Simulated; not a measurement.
# Ca4Sr4As4, PBE: a self-consistent calculation at fixed positions

Program: an electronic-structure code (development build), plane waves with its own PAW datasets. The cell is a known structure type with other elements put in, at an estimated volume. It was generated, and needn't be a real material.

## Input

Lengths are in Å, energies in eV and positions fractional. Keys for the starting density, mixing and convergence are left out.

```yaml
crystal:
  lattice:
    - [8.14534, 0.0, 0.0]
    - [0.0, 4.962, 0.0]
    - [0.0, 0.0, 9.208124]
  atoms:
    - { symbol: Ca, position: [0.1484, 0.25, 0.0731] }
    - { symbol: Ca, position: [0.3516, 0.75, 0.5731] }
    - { symbol: Ca, position: [0.6484, 0.25, 0.4269] }
    - { symbol: Ca, position: [0.8516, 0.75, 0.9269] }
    - { symbol: Sr, position: [0.0214, 0.25, 0.6785] }
    - { symbol: Sr, position: [0.4786, 0.75, 0.1785] }
    - { symbol: Sr, position: [0.5214, 0.25, 0.8215] }
    - { symbol: Sr, position: [0.9786, 0.75, 0.3215] }
    - { symbol: As, position: [0.2655, 0.25, 0.3933] }
    - { symbol: As, position: [0.2345, 0.75, 0.8933] }
    - { symbol: As, position: [0.7655, 0.25, 0.1067] }
    - { symbol: As, position: [0.7345, 0.75, 0.6067] }
kpoints:
  mp_grid: { grid: [3, 4, 2], shift: [0.0, 0.5, 0.0] }
magnetization:
  spin_polarized: false
scf:
  occupations: { method: fermi_dirac, width: 0.1195 }
  lower_state_search: "off"
hamiltonian:
  pseudopotentials: { kind: paw }
  xc: pbe
basis:
  ecutwfc: 420
```

## Result

- Free energy: -40878.9359 eV per cell, -3406.5780 eV per atom (its zero depends on the PAW datasets)
- Energy extrapolated to zero smearing: -40878.6399 eV per cell
- Valence electrons: 140
- k-points at the start of the run: 8
- Spin: not polarised

Electrons near each atom are the smooth valence density's integral over a sphere (radii in Å: Ca 1.40, Sr 1.40, As 1.40). The spheres may overlap, only waves up to 11 Å⁻¹ are summed, and the values aren't ionic charges.

| Atom | Electrons |
|---|---|
| Ca 1 | 8.47 |
| Ca 2 | 8.47 |
| Ca 3 | 8.47 |
| Ca 4 | 8.47 |
| Sr 5 | 8.02 |
| Sr 6 | 8.02 |
| Sr 7 | 8.02 |
| Sr 8 | 8.02 |
| As 9 | 13.99 |
| As 10 | 13.99 |
| As 11 | 13.99 |
| As 12 | 13.99 |

Long-wave Fourier components of the smooth valence density, as its integral over the cell times exp(-iG·r), in electrons:

| h k l | d, Å | Re | Im |
|---|---|---|---|
| 1 0 1 | 6.101 | 8.34 | 0.00 |
| 1 0 -1 | 6.101 | 8.34 | 0.00 |
| 0 0 2 | 4.604 | 12.7 | 0.00 |
| 0 1 1 | 4.368 | -20.0 | 0.00 |
| 0 1 -1 | 4.368 | 20.0 | 0.00 |
| 2 0 0 | 4.073 | -31.2 | 0.00 |
| 1 0 2 | 4.008 | 26.1 | 0.00 |
| 1 0 -2 | 4.008 | -26.1 | 0.00 |
| 1 1 1 | 3.849 | 18.6 | 0.00 |
| 1 1 -1 | 3.849 | 18.6 | 0.00 |
| 1 -1 1 | 3.849 | -18.6 | 0.00 |
| 1 -1 -1 | 3.849 | -18.6 | 0.00 |
| 2 0 1 | 3.725 | -0.09 | 0.00 |
| 2 0 -1 | 3.725 | 0.09 | 0.00 |

This state isn't known to be the ground state.
